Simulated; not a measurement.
# In3Th, PBE: a self-consistent calculation at fixed positions

Program: an electronic-structure code (development build), plane waves with its own PAW datasets. The cell is a crystal's, with a point defect. It was generated, and needn't be a real material.

## Input

Lengths are in Å, energies in eV and positions fractional. Keys for the starting density, mixing and convergence are left out.

```yaml
crystal:
  lattice:
    - [4.832024, 0.001255, -0.003554]
    - [0.001255, 4.937221, -0.021885]
    - [-0.003554, -0.021885, 4.858202]
  atoms:
    - { symbol: In, position: [0.923736, 0.998564, 0.033005] }
    - { symbol: In, position: [0.031362, 0.516019, 0.500201] }
    - { symbol: Th, position: [0.540891, 0.056264, 0.546361] }
    - { symbol: In, position: [0.427843, 0.465068, 0.023271] }
kpoints:
  mp_grid: { grid: [4, 4, 4], shift: [0.0, 0.0, 0.5] }
magnetization:
  spin_polarized: false
scf:
  occupations: { method: fermi_dirac }
  lower_state_search: "off"
hamiltonian:
  pseudopotentials: { kind: paw }
  xc: pbe
basis:
  ecutwfc: 420
```

## Result

- Free energy: -30027.7263 eV per cell, -7506.9316 eV per atom (its zero depends on the PAW datasets)
- Energy extrapolated to zero smearing: -30027.6835 eV per cell
- Valence electrons: 51
- k-points at the start of the run: 32
- Spin: not polarised

Electrons near each atom are the smooth valence density's integral over a sphere (radii in Å: In 1.40, Th 1.40). The spheres may overlap, only waves up to 11 Å⁻¹ are summed, and the values aren't ionic charges.

| Atom | Electrons |
|---|---|
| In 1 | 11.48 |
| In 2 | 11.44 |
| Th 3 | 8.52 |
| In 4 | 11.46 |

Long-wave Fourier components of the smooth valence density, as its integral over the cell times exp(-iG·r), in electrons:

| h k l | d, Å | Re | Im |
|---|---|---|---|
| 0 1 0 | 4.937 | -2.98 | -3.77 |
| 0 0 1 | 4.858 | 2.80 | -1.43 |
| 1 0 0 | 4.832 | 2.79 | 0.18 |
| 0 1 -1 | 3.478 | 3.97 | -1.73 |
| 1 1 0 | 3.454 | 2.11 | 14.6 |
| 1 -1 0 | 3.452 | 2.59 | 6.13 |
| 0 1 1 | 3.447 | 4.48 | -0.23 |
| 1 0 -1 | 3.428 | -3.97 | 2.37 |
| 1 0 1 | 3.423 | -4.17 | -1.11 |
| 1 1 -1 | 2.825 | 20.2 | 6.67 |
| 1 -1 1 | 2.821 | 24.2 | 1.16 |
| 1 -1 -1 | 2.807 | 22.1 | 7.59 |
| 1 1 1 | 2.805 | 21.6 | 0.93 |
| 0 2 0 | 2.469 | 19.6 | 0.01 |

This state isn't known to be the ground state.
